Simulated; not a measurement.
# Cu2Al2S4, PBE: a self-consistent calculation at fixed positions

Program: an electronic-structure code (development build), plane waves with its own PAW datasets. The cell is strained, with displaced atoms. It was generated, and needn't be a real material.

## Input

Lengths are in Å, energies in eV and positions fractional. Keys for the starting density, mixing and convergence are left out.

```yaml
crystal:
  lattice:
    - [-0.079239, 5.31207, 0.048652]
    - [5.370371, -0.079239, -0.036489]
    - [2.681291, 2.568782, -5.219092]
  atoms:
    - { symbol: Cu, position: [0.970245, 0.021365, 0.027112] }
    - { symbol: Cu, position: [0.759246, 0.217261, 0.533245] }
    - { symbol: Al, position: [0.526171, 0.477503, 0.034642] }
    - { symbol: Al, position: [0.230249, 0.744671, 0.539331] }
    - { symbol: S, position: [0.356763, 0.408977, 0.757531] }
    - { symbol: S, position: [0.641651, 0.167191, 0.238116] }
    - { symbol: S, position: [0.863054, 0.850346, 0.745326] }
    - { symbol: S, position: [0.183769, 0.607785, 0.257829] }
kpoints:
  mp_grid: { grid: [4, 4, 4], shift: [0.0, 0.5, 0.5] }
magnetization:
  spin_polarized: false
scf:
  occupations: { method: fermi_dirac }
  lower_state_search: "off"
hamiltonian:
  pseudopotentials: { kind: paw }
  xc: pbe
basis:
  ecutwfc: 420
```

## Result

- Free energy: -17937.9788 eV per cell, -2242.2474 eV per atom (its zero depends on the PAW datasets)
- Energy extrapolated to zero smearing: -17937.9788 eV per cell
- Valence electrons: 68
- k-points at the start of the run: 32
- Spin: not polarised

Electrons near each atom are the smooth valence density's integral over a sphere (radii in Å: Cu 1.40, Al 1.40, S 1.32). The spheres may overlap, only waves up to 11 Å⁻¹ are summed, and the values aren't ionic charges.

| Atom | Electrons |
|---|---|
| Cu 1 | 18.57 |
| Cu 2 | 18.69 |
| Al 3 | 3.07 |
| Al 4 | 2.65 |
| S 5 | 5.54 |
| S 6 | 5.76 |
| S 7 | 5.74 |
| S 8 | 5.51 |

Long-wave Fourier components of the smooth valence density, as the integral over the cell of the density times exp(-iG·r), in electrons:

| h k l | d, Å | Re | Im |
|---|---|---|---|
| 0 0 1 | 5.224 | 0.37 | 0.69 |
| 0 1 1 | 4.801 | 12.3 | 10.0 |
| 1 0 0 | 4.768 | 15.4 | 18.1 |
| 0 1 0 | 4.749 | 16.3 | -17.4 |
| 1 0 1 | 4.699 | 10.2 | -12.7 |
| 1 -1 0 | 3.832 | -0.03 | 10.9 |
| 1 1 1 | 3.721 | -0.23 | -3.61 |
| 1 -1 -1 | 3.123 | 28.7 | -4.64 |
| 1 -1 1 | 3.057 | 28.5 | 5.59 |
| 1 1 0 | 3.035 | 31.4 | 13.6 |
| 1 1 2 | 3.026 | 27.7 | -18.9 |
| 0 1 2 | 2.940 | 10.7 | -21.1 |
| 1 0 -1 | 2.937 | 15.1 | -9.48 |
| 0 1 -1 | 2.904 | 9.77 | 12.7 |

This state isn't known to be the ground state.
